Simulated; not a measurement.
# Se2F6, a composed functional: a self-consistent calculation at fixed positions

Program: an electronic-structure code (development build), plane waves with its own PAW datasets. The cell is a known structure type with other elements put in, at an estimated volume. It was generated, and needn't be a real material.

## Input

Lengths are in Å, energies in eV and positions fractional. Keys for the starting density, mixing and convergence are left out.

```yaml
crystal:
  lattice:
    - [5.324779, 0.0, 0.0]
    - [-2.66239, 4.611395, 0.0]
    - [-2.66239, 1.537132, 4.600218]
  atoms:
    - { symbol: Se, position: [0.0, 0.0, 0.0] }
    - { symbol: Se, position: [0.5, 0.5, 0.5] }
    - { symbol: F, position: [0.1424, 0.6425, 0.2499] }
    - { symbol: F, position: [0.3575, 0.25, 0.2499] }
    - { symbol: F, position: [0.75, 0.8576, 0.2499] }
    - { symbol: F, position: [0.8576, 0.3575, 0.7501] }
    - { symbol: F, position: [0.6425, 0.75, 0.7501] }
    - { symbol: F, position: [0.25, 0.1424, 0.7501] }
kpoints:
  mp_grid: { grid: [4, 4, 4], shift: [0.0, 0.0, 0.0] }
magnetization:
  spin_polarized: false
scf:
  occupations: { method: fermi_dirac }
  lower_state_search: "off"
hamiltonian:
  pseudopotentials: { kind: paw }
  xc: { exchange: { slater: 0.23, b88: 0.77 }, correlation: pbe }
basis:
  ecutwfc: 420
```

## Result

- Free energy: -15714.1391 eV per cell, -1964.2674 eV per atom (its zero depends on the PAW datasets)
- Energy extrapolated to zero smearing: -15714.0843 eV per cell
- Valence electrons: 74
- k-points at the start of the run: 14
- Spin: not polarised

Electrons near each atom are the smooth valence density's integral over a sphere (radii in Å: Se 1.40, F 0.96). The spheres may overlap, only waves up to 11 Å⁻¹ are summed, and the values aren't ionic charges.

| Atom | Electrons |
|---|---|
| Se 1 | 15.27 |
| Se 2 | 15.27 |
| F 3 | 6.69 |
| F 4 | 6.69 |
| F 5 | 6.69 |
| F 6 | 6.69 |
| F 7 | 6.69 |
| F 8 | 6.69 |

Long-wave Fourier components of the smooth valence density, as its integral over the cell times exp(-iG·r), in electrons:

| h k l | d, Å | Re | Im |
|---|---|---|---|
| 0 0 1 | 4.600 | 0.02 | 0.00 |
| 0 1 1 | 3.834 | 30.8 | 0.00 |
| 1 0 -1 | 3.834 | 30.8 | 0.00 |
| 1 -1 0 | 3.834 | 30.8 | 0.00 |
| 0 1 -1 | 2.763 | 14.4 | 0.00 |
| 1 0 1 | 2.763 | 14.4 | 0.00 |
| 1 -1 -2 | 2.763 | 14.4 | 0.00 |
| 1 1 0 | 2.662 | 6.12 | 0.00 |
| 1 -2 -1 | 2.662 | 6.12 | 0.00 |
| 2 -1 -1 | 2.662 | 6.12 | 0.00 |
| 1 1 -1 | 2.304 | -20.2 | 0.00 |
| 1 1 1 | 2.304 | 20.2 | 0.00 |
| 1 -2 0 | 2.304 | 20.2 | 0.00 |
| 1 -2 -2 | 2.304 | -20.2 | 0.00 |

This state isn't known to be the ground state.
